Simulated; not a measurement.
# CsIReIn3, a composed functional: a self-consistent calculation at fixed positions

Program: an electronic-structure code (development build), plane waves with its own PAW datasets. The cell is a stack of two films. It was generated, and needn't be a real material.

## Input

Lengths are in Å, energies in eV and positions fractional. Keys for the starting density, mixing and convergence are left out.

```yaml
crystal:
  lattice:
    - [4.465149, -0.033629, 0.076855]
    - [-0.033629, 4.574006, -0.060693]
    - [0.164531, -0.129931, 10.119728]
  atoms:
    - { symbol: Cs, position: [0.130945, 0.433303, 0.118087] }
    - { symbol: I, position: [0.622443, 0.906066, 0.365794] }
    - { symbol: Re, position: [0.620842, 0.003591, 0.610645] }
    - { symbol: In, position: [0.56968, 0.522822, 0.81125] }
    - { symbol: In, position: [0.055991, 0.959591, 0.831744] }
    - { symbol: In, position: [0.109018, 0.514132, 0.609996] }
kpoints:
  mp_grid: { grid: [4, 4, 2], shift: [0.0, 0.0, 0.5] }
magnetization:
  spin_polarized: false
scf:
  occupations: { method: fermi_dirac }
  lower_state_search: "off"
hamiltonian:
  pseudopotentials: { kind: paw }
  xc: { exchange: r2scan, correlation: pbe }
basis:
  ecutwfc: 500
```

## Result

- Free energy: -40923.8054 eV per cell, -6820.6342 eV per atom (its zero depends on the PAW datasets)
- Energy extrapolated to zero smearing: -40923.7131 eV per cell
- Valence electrons: 80
- k-points at the start of the run: 16
- Spin: not polarised

Electrons near each atom are the smooth valence density's integral over a sphere (radii in Å: Cs 1.40, I 1.40, Re 1.40, In 1.40). The spheres may overlap, only waves up to 11 Å⁻¹ are summed, and the values aren't ionic charges.

| Atom | Electrons |
|---|---|
| Cs 1 | 6.71 |
| I 2 | 15.21 |
| Re 3 | 13.36 |
| In 4 | 11.45 |
| In 5 | 11.42 |
| In 6 | 11.34 |

Long-wave Fourier components of the smooth valence density, as its integral over the cell times exp(-iG·r), in electrons:

| h k l | d, Å | Re | Im |
|---|---|---|---|
| 0 0 1 | 10.113 | -14.6 | 21.6 |
| 0 0 2 | 5.056 | -9.89 | 2.35 |
| 0 1 0 | 4.572 | 7.48 | 9.82 |
| 1 0 0 | 4.463 | -6.06 | 7.63 |
| 0 1 -1 | 4.207 | -10.6 | -0.22 |
| 1 0 1 | 4.134 | 12.3 | -5.65 |
| 0 1 1 | 4.127 | -10.0 | -9.54 |
| 1 0 -1 | 4.034 | 7.43 | -13.5 |
| 0 1 -2 | 3.436 | 10.4 | -15.7 |
| 1 0 2 | 3.402 | -6.72 | -10.9 |
| 0 0 3 | 3.371 | -0.18 | 2.73 |
| 0 1 2 | 3.349 | -9.21 | 10.0 |
| 1 0 -2 | 3.292 | 11.6 | 6.54 |
| 1 -1 0 | 3.217 | -2.07 | 17.1 |

This state isn't known to be the ground state.
